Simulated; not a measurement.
# Cu4S4Fe4O4, PBE +U: a self-consistent calculation at fixed positions

Program: an electronic-structure code (development build), plane waves with its own PAW datasets. The cell matches entry 7129253 of the Crystallography Open Database, at 0.983 times its volume per atom.

## Input

Lengths are in Å, energies in eV and positions fractional. Keys for the starting density, mixing and convergence are left out.

```yaml
crystal:
  lattice:
    - [3.80000426, 0.0, 0.0]
    - [0.0, 3.80000426, 0.0]
    - [0.0, 0.0, 17.19094524]
  atoms:
    - { symbol: Cu, position: [0.75, 0.25, 0.25] }
    - { symbol: Cu, position: [0.75, 0.25, 0.75] }
    - { symbol: Cu, position: [0.25, 0.75, 0.25] }
    - { symbol: Cu, position: [0.25, 0.75, 0.75] }
    - { symbol: S, position: [0.25, 0.25, 0.1721] }
    - { symbol: S, position: [0.25, 0.25, 0.6721] }
    - { symbol: S, position: [0.75, 0.75, 0.3279] }
    - { symbol: S, position: [0.75, 0.75, 0.8279] }
    - { symbol: Fe, position: [0.25, 0.75, 0.0] }
    - { symbol: Fe, position: [0.25, 0.75, 0.5] }
    - { symbol: Fe, position: [0.75, 0.25, 0.0] }
    - { symbol: Fe, position: [0.75, 0.25, 0.5] }
    - { symbol: O, position: [0.25, 0.25, 0.4628] }
    - { symbol: O, position: [0.25, 0.25, 0.9628] }
    - { symbol: O, position: [0.75, 0.75, 0.0372] }
    - { symbol: O, position: [0.75, 0.75, 0.5372] }
kpoints:
  mp_grid: { grid: [5, 5, 1], shift: [0.0, 0.0, 0.0] }
magnetization:
  spin_polarized: true
scf:
  occupations: { method: fermi_dirac }
hamiltonian:
  pseudopotentials: { kind: paw }
  xc: pbe
  hubbard:
    projectors: all-electron-ortho-atomic
    sites: [{ species: Fe, l: d, u_eff: 5.2 }]
basis:
  ecutwfc: 420
```

## Result

- Free energy: -50290.6893 eV per cell, -3143.1681 eV per atom (its zero depends on the PAW datasets)
- Energy extrapolated to zero smearing: -50290.5205 eV per cell
- Valence electrons: 188
- k-points at the start of the run: 13 (the crystal's symmetry wasn't imposed)
- Spin: collinear
- Total spin moment of the cell: about 0.0 μB

Electrons near each atom are the smooth valence density's integral over a sphere (radii in Å: Cu 1.40, S 1.32, Fe 1.40, O 0.95). The spheres may overlap, only waves up to 11 Å⁻¹ are summed, and the values aren't ionic charges. The spin moments are the program's own, from other spheres that don't overlap.

| Atom | Electrons | Spin moment, μB |
|---|---|---|
| Cu 1 | 18.82 | 0.00 |
| Cu 2 | 18.82 | 0.00 |
| Cu 3 | 18.82 | 0.00 |
| Cu 4 | 18.82 | 0.00 |
| S 5 | 5.32 | 0.00 |
| S 6 | 5.32 | 0.00 |
| S 7 | 5.32 | 0.00 |
| S 8 | 5.32 | 0.00 |
| Fe 9 | 15.71 | 3.32 |
| Fe 10 | 15.71 | -3.32 |
| Fe 11 | 15.71 | -3.32 |
| Fe 12 | 15.71 | 3.32 |
| O 13 | 5.74 | 0.00 |
| O 14 | 5.74 | 0.00 |
| O 15 | 5.74 | 0.00 |
| O 16 | 5.74 | 0.00 |

Long-wave Fourier components of the smooth valence density, as its integral over the cell times exp(-iG·r), in electrons:

| h k l | d, Å | Re | Im |
|---|---|---|---|
| 0 0 2 | 8.595 | -3.78 | 0.00 |
| 0 0 4 | 4.298 | 125 | 0.00 |
| 0 1 2 | 3.475 | -1.71 | 0.00 |
| 0 1 -2 | 3.475 | 1.71 | 0.00 |
| 1 0 2 | 3.475 | -1.71 | 0.00 |
| 1 0 -2 | 3.475 | 1.71 | 0.00 |
| 0 0 6 | 2.865 | -0.91 | 0.00 |
| 0 1 4 | 2.847 | 22.8 | 0.00 |
| 0 1 -4 | 2.847 | -22.8 | 0.00 |
| 1 0 4 | 2.847 | 22.8 | 0.00 |
| 1 0 -4 | 2.847 | -22.8 | 0.00 |
| 1 1 0 | 2.687 | 72.5 | 0.00 |
| 1 -1 0 | 2.687 | -72.5 | 0.00 |
| 1 1 2 | 2.565 | -22.5 | 0.00 |

This state isn't known to be the ground state.
